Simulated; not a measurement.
# O6Se2Ag6N2, r2SCAN: a self-consistent calculation at fixed positions

Program: an electronic-structure code (development build), plane waves with its own PAW datasets. The cell is strained, with displaced atoms. It was generated, and needn't be a real material.

## Input

Lengths are in Å, energies in eV and positions fractional. Keys for the starting density, mixing and convergence are left out.

```yaml
crystal:
  lattice:
    - [4.199037, 2.428604, 3.758194]
    - [-4.205057, 2.427562, 3.765585]
    - [-0.003913, -4.860191, 3.764483]
  atoms:
    - { symbol: O, position: [0.182173, 0.150364, 0.837106] }
    - { symbol: O, position: [0.850582, 0.209037, 0.130849] }
    - { symbol: O, position: [0.141067, 0.843397, 0.193687] }
    - { symbol: O, position: [0.362642, 0.596122, 0.678097] }
    - { symbol: O, position: [0.634142, 0.688172, 0.347844] }
    - { symbol: O, position: [0.703744, 0.336171, 0.673688] }
    - { symbol: Se, position: [0.018637, 0.99867, 0.024167] }
    - { symbol: Se, position: [0.502079, 0.498393, 0.501835] }
    - { symbol: Ag, position: [0.978861, 0.836451, 0.545591] }
    - { symbol: Ag, position: [0.493656, 0.967877, 0.840466] }
    - { symbol: Ag, position: [0.81061, 0.547034, 0.96538] }
    - { symbol: Ag, position: [0.01703, 0.339112, 0.50412] }
    - { symbol: Ag, position: [0.340757, 0.498438, 0.037643] }
    - { symbol: Ag, position: [0.474595, 0.02275, 0.310528] }
    - { symbol: "N", position: [0.858437, 0.857593, 0.833514] }
    - { symbol: "N", position: [0.346577, 0.344264, 0.330425] }
kpoints:
  mp_grid: { grid: [3, 3, 3], shift: [0.0, 0.0, 0.0] }
magnetization:
  spin_polarized: false
scf:
  occupations: { method: fermi_dirac }
  lower_state_search: "off"
hamiltonian:
  pseudopotentials: { kind: paw }
  xc: r2scan
basis:
  ecutwfc: 500
```

## Result

- Free energy: -60743.6851 eV per cell, -3796.4803 eV per atom (its zero depends on the PAW datasets)
- Energy extrapolated to zero smearing: -60743.6764 eV per cell
- Valence electrons: 192
- k-points at the start of the run: 14
- Spin: not polarised

Electrons near each atom are the smooth valence density's integral over a sphere (radii in Å: O 0.95, Se 1.40, Ag 1.40, N 1.02). The spheres may overlap, only waves up to 11 Å⁻¹ are summed, and the values aren't ionic charges.

| Atom | Electrons |
|---|---|
| O 1 | 5.70 |
| O 2 | 5.68 |
| O 3 | 5.90 |
| O 4 | 6.11 |
| O 5 | 5.77 |
| O 6 | 5.61 |
| Se 7 | 17.46 |
| Se 8 | 17.96 |
| Ag 9 | 18.26 |
| Ag 10 | 17.99 |
| Ag 11 | 18.11 |
| Ag 12 | 18.04 |
| Ag 13 | 18.15 |
| Ag 14 | 18.06 |
| N 15 | 5.00 |
| N 16 | 4.99 |

Long-wave Fourier components of the smooth valence density, as its integral over the cell times exp(-iG·r), in electrons:

| h k l | d, Å | Re | Im |
|---|---|---|---|
| 0 0 1 | 6.125 | 3.01 | 2.38 |
| 0 1 0 | 6.121 | -1.57 | 3.80 |
| 1 0 0 | 6.114 | -2.49 | -2.65 |
| 0 1 1 | 4.465 | 3.37 | 2.26 |
| 1 1 0 | 4.461 | 2.90 | -4.88 |
| 1 0 1 | 4.458 | -7.88 | 5.99 |
| 1 0 -1 | 4.207 | 9.69 | -6.77 |
| 0 1 -1 | 4.206 | 14.5 | 6.83 |
| 1 -1 0 | 4.202 | 15.7 | -3.49 |
| 1 1 1 | 3.763 | 3.72 | -5.61 |
| 1 1 -1 | 3.467 | -2.76 | -2.35 |
| 1 -1 -1 | 3.467 | -1.94 | -4.49 |
| 1 -1 1 | 3.463 | 1.88 | -2.78 |
| 0 0 2 | 3.062 | 36.7 | 8.44 |

This state isn't known to be the ground state.
